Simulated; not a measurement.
# CuSmO2, PBE with spin-orbit coupling: a self-consistent calculation at fixed positions

Program: an electronic-structure code (development build), plane waves with its own PAW datasets. The cell is strained, with displaced atoms. It was generated, and needn't be a real material.

## Input

Lengths are in Å, energies in eV and positions fractional. Keys for the starting density, mixing and convergence are left out.

```yaml
crystal:
  lattice:
    - [1.822246, 3.1496, -0.001275]
    - [-1.821949, 3.149428, -0.00083]
    - [-0.000791, -2.101567, 5.663348]
  atoms:
    - { symbol: Cu, position: [0.993347, 0.032317, 0.01299], spin: 1, spin_axis: [0.50079, 0.86557, -0.00035] }
    - { symbol: Sm, position: [0.50056, 0.486159, 0.500582], spin: 5, spin_axis: [0.50079, 0.86557, -0.00035] }
    - { symbol: O, position: [0.113023, 0.118809, 0.317041] }
    - { symbol: O, position: [0.886425, 0.894515, 0.677842] }
kpoints:
  mp_grid: { grid: [6, 6, 3], shift: [0.5, 0.5, 0.0] }
magnetization:
  noncollinear: true
  spin_orbit: true
scf:
  occupations: { method: cold, width: 0.0172 }
hamiltonian:
  pseudopotentials: { kind: paw_fr }
  xc: pbe
basis:
  ecutwfc: 420
```

## Result

- Free energy: -16016.8724 eV per cell, -4004.2181 eV per atom (its zero depends on the PAW datasets)
- Energy extrapolated to zero smearing: -16016.8724 eV per cell
- Valence electrons: 47
- k-points at the start of the run: 108
- Spin: spinor wavefunctions
- Total spin moment of the cell: about (-0.2, -0.1, 5.0) μB

Electrons near each atom are the smooth valence density's integral over a sphere (radii in Å: Cu 1.40, Sm 1.40, O 0.95). The spheres may overlap, only waves up to 11 Å⁻¹ are summed, and the values aren't ionic charges. The spin moments are the program's own, under a smooth weight round each atom that overlaps its neighbours', so an atom can show some of a neighbour's spin and they needn't add up to the total.

| Atom | Electrons | Spin moment (x, y, z), μB |
|---|---|---|
| Cu 1 | 19.14 | 0.00, 0.00, -0.07 |
| Sm 2 | 13.82 | -0.16, -0.12, 4.83 |
| O 3 | 5.77 | 0.00, 0.00, 0.03 |
| O 4 | 5.70 | 0.00, 0.00, 0.04 |

Long-wave Fourier components of the smooth valence density, as its integral over the cell times exp(-iG·r), in electrons:

| h k l | d, Å | Re | Im |
|---|---|---|---|
| 0 0 1 | 5.663 | -0.40 | -1.44 |
| 1 0 0 | 3.101 | 12.7 | 0.66 |
| 0 1 0 | 3.101 | 12.5 | -4.04 |
| 1 1 -1 | 3.097 | 13.4 | -2.38 |
| 1 0 -1 | 2.958 | 25.3 | 1.73 |
| 0 1 -1 | 2.957 | 25.2 | -1.11 |
| 1 1 0 | 2.952 | 24.1 | -1.65 |
| 0 0 2 | 2.831 | 16.7 | -2.56 |
| 0 1 1 | 2.532 | 12.8 | -2.96 |
| 1 0 1 | 2.532 | 13.3 | -0.72 |
| 1 1 -2 | 2.531 | 13.8 | 1.18 |
| 1 0 -2 | 2.312 | -1.29 | 2.78 |
| 0 1 -2 | 2.312 | -0.97 | -0.57 |
| 1 1 1 | 2.309 | -1.16 | -3.38 |

This state isn't known to be the ground state. An open f shell has many self-consistent states, and a run often ends in a higher one.
